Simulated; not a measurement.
# Si2Zr2In8, r2SCAN: a self-consistent calculation at fixed positions

Program: an electronic-structure code (development build), plane waves with its own PAW datasets. The cell is a known structure type with other elements put in, at an estimated volume. It was generated, and needn't be a real material.

## Input

Lengths are in Å, energies in eV and positions fractional. Keys for the starting density, mixing and convergence are left out.

```yaml
crystal:
  lattice:
    - [-4.278699, 4.278699, 3.869395]
    - [4.278699, -4.278699, 3.869395]
    - [4.278699, 4.278699, -3.869395]
  atoms:
    - { symbol: Si, position: [0.375, 0.625, 0.75] }
    - { symbol: Si, position: [0.625, 0.375, 0.25] }
    - { symbol: Zr, position: [0.875, 0.125, 0.75] }
    - { symbol: Zr, position: [0.125, 0.875, 0.25] }
    - { symbol: In, position: [0.2619, 0.1959, 0.066] }
    - { symbol: In, position: [0.1959, 0.6299, 0.934] }
    - { symbol: In, position: [0.6299, 0.1959, 0.434] }
    - { symbol: In, position: [0.1959, 0.2619, 0.566] }
    - { symbol: In, position: [0.7381, 0.8041, 0.934] }
    - { symbol: In, position: [0.8041, 0.7381, 0.434] }
    - { symbol: In, position: [0.3701, 0.8041, 0.566] }
    - { symbol: In, position: [0.8041, 0.3701, 0.066] }
kpoints:
  mp_grid: { grid: [3, 3, 3], shift: [0.5, 0.5, 0.5] }
magnetization:
  spin_polarized: false
scf:
  occupations: { method: fermi_dirac }
  lower_state_search: "off"
hamiltonian:
  pseudopotentials: { kind: paw }
  xc: r2scan
basis:
  ecutwfc: 500
```

## Result

- Free energy: -54546.2057 eV per cell, -4545.5171 eV per atom (its zero depends on the PAW datasets)
- Energy extrapolated to zero smearing: -54546.0612 eV per cell
- Valence electrons: 136
- k-points at the start of the run: 6
- Spin: not polarised

Electrons near each atom are the smooth valence density's integral over a sphere (radii in Å: Si 1.40, Zr 1.40, In 1.40). The spheres may overlap, only waves up to 11 Å⁻¹ are summed, and the values aren't ionic charges.

| Atom | Electrons |
|---|---|
| Si 1 | 5.06 |
| Si 2 | 5.06 |
| Zr 3 | 10.26 |
| Zr 4 | 10.26 |
| In 5 | 11.85 |
| In 6 | 11.85 |
| In 7 | 11.85 |
| In 8 | 11.85 |
| In 9 | 11.85 |
| In 10 | 11.85 |
| In 11 | 11.85 |
| In 12 | 11.85 |

Long-wave Fourier components of the smooth valence density, as its integral over the cell times exp(-iG·r), in electrons:

| h k l | d, Å | Re | Im |
|---|---|---|---|
| 0 1 0 | 5.740 | 7.59 | 0.00 |
| 0 1 -1 | 5.740 | -7.59 | 0.00 |
| 1 0 0 | 5.740 | 7.59 | 0.00 |
| 1 0 -1 | 5.740 | 7.59 | 0.00 |
| 1 -1 1 | 4.279 | -33.5 | 0.00 |
| 1 -1 -1 | 4.279 | 33.5 | 0.00 |
| 0 1 1 | 3.430 | -13.0 | 0.00 |
| 0 1 -2 | 3.430 | 13.0 | 0.00 |
| 1 0 1 | 3.430 | 13.0 | 0.00 |
| 1 0 -2 | 3.430 | 13.0 | 0.00 |
| 1 -2 0 | 3.430 | 13.0 | 0.00 |
| 1 -2 1 | 3.430 | 13.0 | 0.00 |
| 2 -1 0 | 3.430 | 13.0 | 0.00 |
| 2 -1 -1 | 3.430 | -13.0 | 0.00 |

This state isn't known to be the ground state.
